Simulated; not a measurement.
# Sb2Ni2, a composed functional: a self-consistent calculation at fixed positions

Program: an electronic-structure code (development build), plane waves with its own PAW datasets. The cell is a known structure type with other elements put in, at an estimated volume. It was generated, and needn't be a real material.

## Input

Lengths are in Å, energies in eV and positions fractional. Keys for the starting density, mixing and convergence are left out.

```yaml
crystal:
  lattice:
    - [3.654719, 0.0, 0.0]
    - [1.827359, -5.315954, 0.0]
    - [0.0, 0.0, -4.065142]
  atoms:
    - { symbol: Sb, position: [0.136, 0.728, 0.75] }
    - { symbol: Sb, position: [0.864, 0.272, 0.25] }
    - { symbol: Ni, position: [0.416, 0.168, 0.75] }
    - { symbol: Ni, position: [0.584, 0.832, 0.25] }
kpoints:
  mp_grid: { grid: [5, 4, 5], shift: [0.0, 0.0, 0.5] }
magnetization:
  spin_polarized: false
scf:
  occupations: { method: fermi_dirac, width: 0.0176 }
  lower_state_search: "off"
hamiltonian:
  pseudopotentials: { kind: paw }
  xc:
    exchange: { pbe: { weight: 1.0, kappa: 1.101, mu: 0.204 } }
    correlation: pbe
basis:
  ecutwfc: 420
```

## Result

- Free energy: -24621.9662 eV per cell, -6155.4915 eV per atom (its zero depends on the PAW datasets)
- Energy extrapolated to zero smearing: -24621.9639 eV per cell
- Valence electrons: 66
- k-points at the start of the run: 33
- Spin: not polarised

Electrons near each atom are the smooth valence density's integral over a sphere (radii in Å: Sb 1.40, Ni 1.38). The spheres may overlap, only waves up to 11 Å⁻¹ are summed, and the values aren't ionic charges.

| Atom | Electrons |
|---|---|
| Sb 1 | 12.95 |
| Sb 2 | 12.95 |
| Ni 3 | 17.42 |
| Ni 4 | 17.42 |

Long-wave Fourier components of the smooth valence density, as its integral over the cell times exp(-iG·r), in electrons:

| h k l | d, Å | Re | Im |
|---|---|---|---|
| 0 1 0 | 5.316 | 12.7 | 0.00 |
| 1 0 0 | 3.456 | -12.1 | 0.00 |
| 1 1 0 | 3.456 | -12.1 | 0.00 |
| 0 1 1 | 3.229 | 5.99 | 0.00 |
| 0 1 -1 | 3.229 | -5.99 | 0.00 |
| 0 2 0 | 2.658 | -28.4 | 0.00 |
| 1 0 1 | 2.633 | 24.6 | 0.00 |
| 1 0 -1 | 2.633 | -24.6 | 0.00 |
| 1 1 1 | 2.633 | -24.6 | 0.00 |
| 1 1 -1 | 2.633 | 24.6 | 0.00 |
| 1 2 0 | 2.544 | -12.5 | 0.00 |
| 1 -1 0 | 2.544 | -12.5 | 0.00 |
| 0 2 1 | 2.225 | 23.1 | 0.00 |
| 0 2 -1 | 2.225 | -23.1 | 0.00 |

This state isn't known to be the ground state.
